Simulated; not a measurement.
# In2Mo2PrC, PBE: a self-consistent calculation at fixed positions

Program: an electronic-structure code (development build), plane waves with its own PAW datasets. The cell is a known structure type with other elements put in, then strained and with its atoms displaced. It was generated, and needn't be a real material.

## Input

Lengths are in Å, energies in eV and positions fractional. Keys for the starting density, mixing and convergence are left out.

```yaml
crystal:
  lattice:
    - [4.56649, -0.014778, -0.019172]
    - [-0.014778, 4.572616, -0.009269]
    - [-0.02461, -0.011898, 5.946711]
  atoms:
    - { symbol: In, position: [0.504727, 0.492471, 0.278621] }
    - { symbol: In, position: [0.512819, 0.493085, 0.717196] }
    - { symbol: Mo, position: [0.997774, 0.490292, 0.995385] }
    - { symbol: Mo, position: [0.507093, 0.994817, 0.988479] }
    - { symbol: Pr, position: [0.998044, 0.005488, 0.505234] }
    - { symbol: C, position: [0.003795, 0.006656, 0.998864] }
kpoints:
  mp_grid: { grid: [4, 4, 3], shift: [0.5, 0.0, 0.0] }
magnetization:
  spin_polarized: false
scf:
  occupations: { method: fermi_dirac }
  lower_state_search: "off"
hamiltonian:
  pseudopotentials: { kind: paw }
  xc: pbe
basis:
  ecutwfc: 420
```

## Result

- Free energy: -28291.9979 eV per cell, -4715.3330 eV per atom (its zero depends on the PAW datasets)
- Energy extrapolated to zero smearing: -28291.7468 eV per cell
- Valence electrons: 71
- k-points at the start of the run: 24
- Spin: not polarised

Electrons near each atom are the smooth valence density's integral over a sphere (radii in Å: In 1.40, Mo 1.40, Pr 1.40, C 1.06). The spheres may overlap, only waves up to 11 Å⁻¹ are summed, and the values aren't ionic charges.

| Atom | Electrons |
|---|---|
| In 1 | 11.71 |
| In 2 | 11.76 |
| Mo 3 | 12.51 |
| Mo 4 | 12.50 |
| Pr 5 | 10.30 |
| C 6 | 3.58 |

Long-wave Fourier components of the smooth valence density, as its integral over the cell times exp(-iG·r), in electrons:

| h k l | d, Å | Re | Im |
|---|---|---|---|
| 0 0 1 | 5.947 | 12.8 | 1.52 |
| 0 1 0 | 4.572 | -8.21 | -1.66 |
| 1 0 0 | 4.566 | -8.19 | 1.77 |
| 1 0 -1 | 3.636 | -0.41 | 0.27 |
| 0 1 -1 | 3.632 | -0.88 | -0.68 |
| 0 1 1 | 3.618 | -0.93 | 0.71 |
| 1 0 1 | 3.607 | -1.33 | 0.12 |
| 1 -1 0 | 3.242 | 8.15 | -0.24 |
| 1 1 0 | 3.221 | 8.18 | -0.99 |
| 0 0 2 | 2.973 | 8.85 | 0.83 |
| 1 -1 -1 | 2.850 | -20.4 | 1.60 |
| 1 -1 1 | 2.842 | -19.8 | 0.36 |
| 1 1 -1 | 2.842 | -20.5 | 0.12 |
| 1 1 1 | 2.822 | -19.5 | -1.04 |

This state isn't known to be the ground state.
